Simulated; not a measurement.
# Cd2Se2, HSE06 with spin-orbit coupling: a self-consistent calculation at fixed positions

Program: an electronic-structure code (development build), plane waves with its own PAW datasets. The cell matches entry 9011664 of the Crystallography Open Database, at 1.011 times its volume per atom.

## Input

Lengths are in Å, energies in eV and positions fractional. Keys for the starting density, mixing and convergence are left out.

```yaml
crystal:
  lattice:
    - [2.15742, 3.736761, 0.0]
    - [-2.15742, 3.736761, 0.0]
    - [0.0, 0.0, 7.041867]
  atoms:
    - { symbol: Cd, position: [0.66667, 0.66666, 0.0] }
    - { symbol: Cd, position: [0.33334, 0.33333, 0.5] }
    - { symbol: Se, position: [0.66667, 0.66666, 0.375] }
    - { symbol: Se, position: [0.33334, 0.33333, 0.875] }
kpoints:
  mp_grid: { grid: [3, 3, 2], shift: [0, 0, 0] }
magnetization:
  noncollinear: true
  spin_orbit: true
scf:
  occupations: { method: fermi_dirac }
hamiltonian:
  pseudopotentials: { kind: paw_fr }
  xc: hse06
basis:
  ecutwfc: 420
```

## Result

The hybrid ran on the mesh above. Its free energy and density were then corrected to a 5×5×3 mesh, by adding the change that a PBE run showed between the two meshes.

- Free energy: -27456.9101 eV per cell, -6864.2275 eV per atom (its zero depends on the PAW datasets)
- Valence electrons: 72
- k-points at the start of the run: 6
- Spin: spinor wavefunctions, with every site's spin moment under 0.01 μB

Electrons near each atom are the smooth valence density's integral over a sphere (radii in Å: Cd 1.40, Se 1.40). The spheres may overlap, only waves up to 11 Å⁻¹ are summed, and the values aren't ionic charges.

| Atom | Electrons |
|---|---|
| Cd 1 | 18.74 |
| Cd 2 | 18.74 |
| Se 3 | 15.12 |
| Se 4 | 15.12 |

Long-wave Fourier components of the smooth valence density, as its integral over the cell times exp(-iG·r), in electrons:

| h k l | d, Å | Re | Im |
|---|---|---|---|
| 1 1 0 | 3.737 | -27.6 | 0.00 |
| 0 1 0 | 3.737 | -27.6 | 0.00 |
| 1 0 0 | 3.737 | -27.6 | 0.00 |
| 0 0 2 | 3.521 | 29.5 | 24.0 |
| 0 1 1 | 3.301 | 14.2 | 10.5 |
| 0 1 -1 | 3.301 | -14.2 | 10.5 |
| 1 0 1 | 3.301 | 14.2 | 10.5 |
| 1 0 -1 | 3.301 | -14.2 | 10.5 |
| 1 1 1 | 3.301 | -14.2 | -10.5 |
| 1 1 -1 | 3.301 | 14.2 | -10.5 |
| 0 1 2 | 2.563 | -12.0 | -9.69 |
| 0 1 -2 | 2.563 | -12.0 | 9.69 |
| 1 0 2 | 2.563 | -12.0 | -9.69 |
| 1 0 -2 | 2.563 | -12.0 | 9.69 |

This state isn't known to be the ground state.
